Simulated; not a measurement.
# Be2Se2, PBE: a self-consistent calculation at fixed positions

Program: an electronic-structure code (development build), plane waves with its own PAW datasets. The cell is strained, with displaced atoms. It was generated, and needn't be a real material.

## Input

Lengths are in Å, energies in eV and positions fractional. Keys for the starting density, mixing and convergence are left out.

```yaml
crystal:
  lattice:
    - [-2.579203, 4.931742, 2.370495]
    - [2.523812, -0.100519, 2.516142]
    - [2.456867, 2.42149, -0.033573]
  atoms:
    - { symbol: Be, position: [0.996682, 0.020322, 0.986411] }
    - { symbol: Be, position: [0.48516, 0.508714, 0.043269] }
    - { symbol: Se, position: [0.12436, 0.346887, 0.259346] }
    - { symbol: Se, position: [0.639339, 0.837855, 0.221485] }
kpoints:
  mp_grid: { grid: [3, 6, 6], shift: [0.0, 0.5, 0.0] }
magnetization:
  spin_polarized: false
scf:
  occupations: { method: fermi_dirac }
  lower_state_search: "off"
hamiltonian:
  pseudopotentials: { kind: paw }
  xc: pbe
basis:
  ecutwfc: 420
```

## Result

- Free energy: -11125.6439 eV per cell, -2781.4110 eV per atom (its zero depends on the PAW datasets)
- Energy extrapolated to zero smearing: -11125.6439 eV per cell
- Valence electrons: 36
- k-points at the start of the run: 54
- Spin: not polarised

Electrons near each atom are the smooth valence density's integral over a sphere (radii in Å: Be 1.31, Se 1.40). The spheres may overlap, only waves up to 11 Å⁻¹ are summed, and the values aren't ionic charges.

| Atom | Electrons |
|---|---|
| Be 1 | 2.66 |
| Be 2 | 2.65 |
| Se 3 | 15.44 |
| Se 4 | 15.45 |

Long-wave Fourier components of the smooth valence density, as its integral over the cell times exp(-iG·r), in electrons:

| h k l | d, Å | Re | Im |
|---|---|---|---|
| 1 0 0 | 5.708 | 0.97 | 0.82 |
| 0 1 0 | 3.065 | -0.52 | 0.32 |
| 0 1 1 | 2.983 | 1.66 | 2.95 |
| 1 0 1 | 2.981 | -1.13 | 1.26 |
| 1 -1 0 | 2.967 | 6.47 | 21.2 |
| 0 0 1 | 2.863 | 2.30 | -21.1 |
| 2 0 0 | 2.854 | -0.79 | -20.9 |
| 1 1 1 | 2.811 | -3.65 | 20.2 |
| 1 -1 -1 | 2.503 | -17.3 | 5.93 |
| 1 1 0 | 2.495 | -18.2 | -3.16 |
| 2 0 1 | 2.466 | -18.3 | 0.52 |
| 2 -1 0 | 2.344 | -1.02 | 1.94 |
| 1 0 -1 | 2.277 | -1.81 | 2.16 |
| 2 1 1 | 2.225 | 0.83 | -0.46 |

This state isn't known to be the ground state.
